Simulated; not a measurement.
# Co4Zr4P4, PBE: a self-consistent calculation at fixed positions

Program: an electronic-structure code (development build), plane waves with its own PAW datasets. The cell is a known structure type with other elements put in, at an estimated volume. It was generated, and needn't be a real material.

## Input

Lengths are in Å, energies in eV and positions fractional. Keys for the starting density, mixing and convergence are left out.

```yaml
crystal:
  lattice:
    - [6.066248, 0.0, 0.0]
    - [0.0, 3.552216, 0.0]
    - [0.0, 0.0, 6.836743]
  atoms:
    - { symbol: Co, position: [0.1398, 0.25, 0.4379] }
    - { symbol: Co, position: [0.3602, 0.75, 0.9379] }
    - { symbol: Co, position: [0.6398, 0.25, 0.0621] }
    - { symbol: Co, position: [0.8602, 0.75, 0.5621] }
    - { symbol: Zr, position: [0.031, 0.25, 0.8384] }
    - { symbol: Zr, position: [0.469, 0.75, 0.3384] }
    - { symbol: Zr, position: [0.531, 0.25, 0.6616] }
    - { symbol: Zr, position: [0.969, 0.75, 0.1616] }
    - { symbol: P, position: [0.7819, 0.25, 0.3675] }
    - { symbol: P, position: [0.7181, 0.75, 0.8675] }
    - { symbol: P, position: [0.2819, 0.25, 0.1325] }
    - { symbol: P, position: [0.2181, 0.75, 0.6325] }
kpoints:
  mp_grid: { grid: [3, 5, 3], shift: [0.0, 0.5, 0.5] }
magnetization:
  spin_polarized: false
scf:
  occupations: { method: cold, width: 0.0564 }
  lower_state_search: "off"
hamiltonian:
  pseudopotentials: { kind: paw }
  xc: pbe
basis:
  ecutwfc: 420
```

## Result

- Free energy: -40273.9663 eV per cell, -3356.1639 eV per atom (its zero depends on the PAW datasets)
- Energy extrapolated to zero smearing: -40273.9674 eV per cell
- Valence electrons: 136
- k-points at the start of the run: 12
- Spin: not polarised

Electrons near each atom are the smooth valence density's integral over a sphere (radii in Å: Co 1.39, Zr 1.40, P 1.39). The spheres may overlap, only waves up to 11 Å⁻¹ are summed, and the values aren't ionic charges.

| Atom | Electrons |
|---|---|
| Co 1 | 17.59 |
| Co 2 | 17.59 |
| Co 3 | 17.59 |
| Co 4 | 17.59 |
| Zr 5 | 10.58 |
| Zr 6 | 10.58 |
| Zr 7 | 10.58 |
| Zr 8 | 10.58 |
| P 9 | 5.58 |
| P 10 | 5.58 |
| P 11 | 5.58 |
| P 12 | 5.58 |

Long-wave Fourier components of the smooth valence density, as its integral over the cell times exp(-iG·r), in electrons:

| h k l | d, Å | Re | Im |
|---|---|---|---|
| 1 0 1 | 4.537 | -18.7 | 0.00 |
| 1 0 -1 | 4.537 | -18.7 | 0.00 |
| 0 0 2 | 3.418 | 25.2 | 0.00 |
| 0 1 1 | 3.152 | -4.16 | 0.00 |
| 0 1 -1 | 3.152 | 4.16 | 0.00 |
| 2 0 0 | 3.033 | 6.18 | 0.00 |
| 1 0 2 | 2.978 | 24.5 | 0.00 |
| 1 0 -2 | 2.978 | -24.5 | 0.00 |
| 1 1 1 | 2.797 | 28.4 | 0.00 |
| 1 1 -1 | 2.797 | 28.4 | 0.00 |
| 1 -1 1 | 2.797 | -28.4 | 0.00 |
| 1 -1 -1 | 2.797 | -28.4 | 0.00 |
| 2 0 1 | 2.772 | -9.40 | 0.00 |
| 2 0 -1 | 2.772 | 9.40 | 0.00 |

This state isn't known to be the ground state.
